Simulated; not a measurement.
# Tl2P4Zn2, HSE06: a self-consistent calculation at fixed positions

Program: an electronic-structure code (development build), plane waves with its own PAW datasets. The cell is a known structure type with other elements put in, at an estimated volume. It was generated, and needn't be a real material.

## Input

Lengths are in Å, energies in eV and positions fractional. Keys for the starting density, mixing and convergence are left out.

```yaml
crystal:
  lattice:
    - [0.0, 0.0, 5.828806]
    - [3.746563, -3.746563, 2.914403]
    - [3.746563, 3.746563, -2.914403]
  atoms:
    - { symbol: Tl, position: [0.25, 0.0, 0.0] }
    - { symbol: Tl, position: [0.75, 0.0, 0.0] }
    - { symbol: P, position: [0.6667, 0.5, 0.8334] }
    - { symbol: P, position: [0.1667, 0.1666, 0.5] }
    - { symbol: P, position: [0.3333, 0.5, 0.1666] }
    - { symbol: P, position: [0.8333, 0.8334, 0.5] }
    - { symbol: Zn, position: [0.75, 0.5, 0.5] }
    - { symbol: Zn, position: [0.25, 0.5, 0.5] }
kpoints:
  mp_grid: { grid: [3, 2, 2], shift: [0, 0, 0] }
magnetization:
  spin_polarized: false
scf:
  occupations: { method: methfessel_paxton, width: 0.0423 }
hamiltonian:
  pseudopotentials: { kind: paw }
  xc: hse06
basis:
  ecutwfc: 420
```

## Result

The hybrid ran on the mesh above. Its free energy and density were then corrected to a 4×4×4 mesh, by adding the change that a PBE run showed between the two meshes.

- Free energy: -32552.0778 eV per cell, -4069.0097 eV per atom (its zero depends on the PAW datasets)
- Valence electrons: 70
- k-points at the start of the run: 6
- Spin: not polarised

Electrons near each atom are the smooth valence density's integral over a sphere (radii in Å: Tl 1.40, P 1.39, Zn 1.40). The spheres may overlap, only waves up to 11 Å⁻¹ are summed, and the values aren't ionic charges.

| Atom | Electrons |
|---|---|
| Tl 1 | 11.26 |
| Tl 2 | 11.26 |
| P 3 | 4.31 |
| P 4 | 4.31 |
| P 5 | 4.31 |
| P 6 | 4.31 |
| Zn 7 | 11.76 |
| Zn 8 | 11.76 |

Long-wave Fourier components of the smooth valence density, as its integral over the cell times exp(-iG·r), in electrons:

| h k l | d, Å | Re | Im |
|---|---|---|---|
| 0 0 1 | 5.298 | -3.97 | 0.00 |
| 0 1 0 | 5.298 | -3.97 | 0.00 |
| 0 1 1 | 3.747 | 30.5 | 0.00 |
| 0 1 -1 | 3.747 | 30.5 | 0.00 |
| 2 1 -1 | 2.914 | -23.6 | 0.00 |
| 1 0 1 | 2.905 | -4.76 | 0.00 |
| 1 1 1 | 2.905 | 4.76 | 0.00 |
| 1 -1 0 | 2.905 | 4.76 | 0.00 |
| 1 0 -2 | 2.905 | 4.78 | 0.00 |
| 1 1 -2 | 2.905 | -4.78 | 0.00 |
| 1 2 0 | 2.905 | -4.78 | 0.00 |
| 1 2 -1 | 2.905 | 4.78 | 0.00 |
| 1 -1 -1 | 2.905 | -4.76 | 0.00 |
| 0 0 2 | 2.649 | 28.8 | 0.00 |

This state isn't known to be the ground state.
